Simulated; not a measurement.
# Cm2Cl6, a composed functional: a self-consistent calculation at fixed positions

Program: an electronic-structure code (development build), plane waves with its own PAW datasets. The cell is disordered. It was generated, and needn't be a real material.

## Input

Lengths are in Å, energies in eV and positions fractional. Keys for the starting density, mixing and convergence are left out.

```yaml
crystal:
  lattice:
    - [5.802388, 1.176257, -1.174852]
    - [-0.098109, 5.395485, -0.502826]
    - [0.268385, 0.396418, 6.624775]
  atoms:
    - { symbol: Cm, position: [0.751761, 0.412437, 0.502482] }
    - { symbol: Cm, position: [0.485332, 0.617127, 0.991459] }
    - { symbol: Cl, position: [0.257082, 0.435091, 0.567354] }
    - { symbol: Cl, position: [0.18761, 0.175806, 0.96712] }
    - { symbol: Cl, position: [0.036331, 0.60715, 0.191279] }
    - { symbol: Cl, position: [0.002727, 0.873858, 0.681221] }
    - { symbol: Cl, position: [0.759582, 0.061464, 0.10656] }
    - { symbol: Cl, position: [0.52029, 0.968964, 0.626416] }
kpoints:
  mp_grid: { grid: [3, 4, 3], shift: [0.5, 0.0, 0.0] }
magnetization:
  spin_polarized: false
scf:
  occupations: { method: fermi_dirac }
  lower_state_search: "off"
hamiltonian:
  pseudopotentials: { kind: paw }
  xc: { exchange: b88, correlation: pbe }
basis:
  ecutwfc: 420
```

## Result

- Free energy: -38999.4770 eV per cell, -4874.9346 eV per atom (its zero depends on the PAW datasets)
- Energy extrapolated to zero smearing: -38998.6657 eV per cell
- Valence electrons: 78
- k-points at the start of the run: 19
- Spin: not polarised

Electrons near each atom are the smooth valence density's integral over a sphere (radii in Å: Cm 1.40, Cl 1.28). The spheres may overlap, only waves up to 11 Å⁻¹ are summed, and the values aren't ionic charges.

| Atom | Electrons |
|---|---|
| Cm 1 | 15.29 |
| Cm 2 | 15.27 |
| Cl 3 | 6.18 |
| Cl 4 | 6.12 |
| Cl 5 | 6.15 |
| Cl 6 | 6.13 |
| Cl 7 | 6.14 |
| Cl 8 | 6.14 |

Long-wave Fourier components of the smooth valence density, as its integral over the cell times exp(-iG·r), in electrons:

| h k l | d, Å | Re | Im |
|---|---|---|---|
| 0 0 1 | 6.573 | 0.57 | 5.21 |
| 1 0 0 | 5.862 | -6.23 | 7.07 |
| 0 1 0 | 5.316 | -14.5 | 1.27 |
| 1 0 -1 | 4.715 | -12.4 | -6.76 |
| 1 1 0 | 4.378 | 9.16 | -5.82 |
| 0 1 -1 | 4.146 | 5.93 | 4.36 |
| 0 1 1 | 4.121 | 4.09 | 14.8 |
| 1 0 1 | 4.099 | -2.60 | -14.5 |
| 1 1 -1 | 3.843 | 1.51 | -1.25 |
| 1 -1 0 | 3.608 | 1.46 | 2.76 |
| 1 1 1 | 3.473 | 6.33 | -0.28 |
| 0 0 2 | 3.287 | 22.6 | -14.1 |
| 1 -1 -1 | 3.279 | 13.5 | 9.88 |
| 1 -1 1 | 3.059 | 13.7 | 20.1 |

This state isn't known to be the ground state.
